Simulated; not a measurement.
# SnVFe2, PBE: a self-consistent calculation at fixed positions

Program: an electronic-structure code (development build), plane waves with its own PAW datasets. The cell is a slab in vacuum. It was generated, and needn't be a real material.

## Input

Lengths are in Å, energies in eV and positions fractional. Keys for the starting density, mixing and convergence are left out.

```yaml
crystal:
  lattice:
    - [4.208714, 0.0, 0.0]
    - [2.059087, -3.731782, 0.0]
    - [0.0, 0.0, 14.729252]
  atoms:
    - { symbol: Sn, position: [0.016062, 0.00957, 0.032944] }
    - { symbol: V, position: [0.665904, 0.762612, 0.145283] }
    - { symbol: Fe, position: [0.427672, 0.314377, 0.093903] }
    - { symbol: Fe, position: [0.10454, 0.014082, 0.20174] }
kpoints:
  mp_grid: { grid: [5, 5, 1], shift: [0.0, 0.0, 0.0] }
magnetization:
  spin_polarized: false
scf:
  occupations: { method: fermi_dirac }
  lower_state_search: "off"
hamiltonian:
  pseudopotentials: { kind: paw }
  xc: pbe
basis:
  ecutwfc: 420
```

## Result

- Free energy: -17892.7832 eV per cell, -4473.1958 eV per atom (its zero depends on the PAW datasets)
- Energy extrapolated to zero smearing: -17892.6699 eV per cell
- Valence electrons: 59
- k-points at the start of the run: 13
- Spin: not polarised

Electrons near each atom are the smooth valence density's integral over a sphere (radii in Å: Sn 1.40, V 1.40, Fe 1.40). The spheres may overlap, only waves up to 11 Å⁻¹ are summed, and the values aren't ionic charges.

| Atom | Electrons |
|---|---|
| Sn 1 | 12.44 |
| V 2 | 12.34 |
| Fe 3 | 15.89 |
| Fe 4 | 15.53 |

Long-wave Fourier components of the smooth valence density, as the integral over the cell of the density times exp(-iG·r), in electrons:

| h k l | d, Å | Re | Im |
|---|---|---|---|
| 0 0 1 | 14.729 | 38.9 | -36.6 |
| 0 0 2 | 7.365 | 1.92 | -39.1 |
| 0 0 3 | 4.910 | -14.7 | -15.9 |
| 0 1 0 | 3.732 | 18.0 | -3.94 |
| 1 0 0 | 3.685 | 3.07 | -6.11 |
| 0 0 4 | 3.682 | -6.58 | 0.64 |
| 1 1 0 | 3.647 | 9.43 | -1.43 |
| 0 1 1 | 3.618 | 9.11 | -16.5 |
| 0 1 -1 | 3.618 | 9.57 | 6.89 |
| 1 0 1 | 3.575 | -4.47 | -4.08 |
| 1 0 -1 | 3.575 | 3.97 | -1.63 |
| 1 1 1 | 3.540 | 1.56 | 0.26 |
| 1 1 -1 | 3.540 | 10.6 | 7.56 |
| 0 1 2 | 3.329 | -6.27 | -13.0 |

This state isn't known to be the ground state. Spin polarisation was switched off, and a magnetic state may lie much lower.
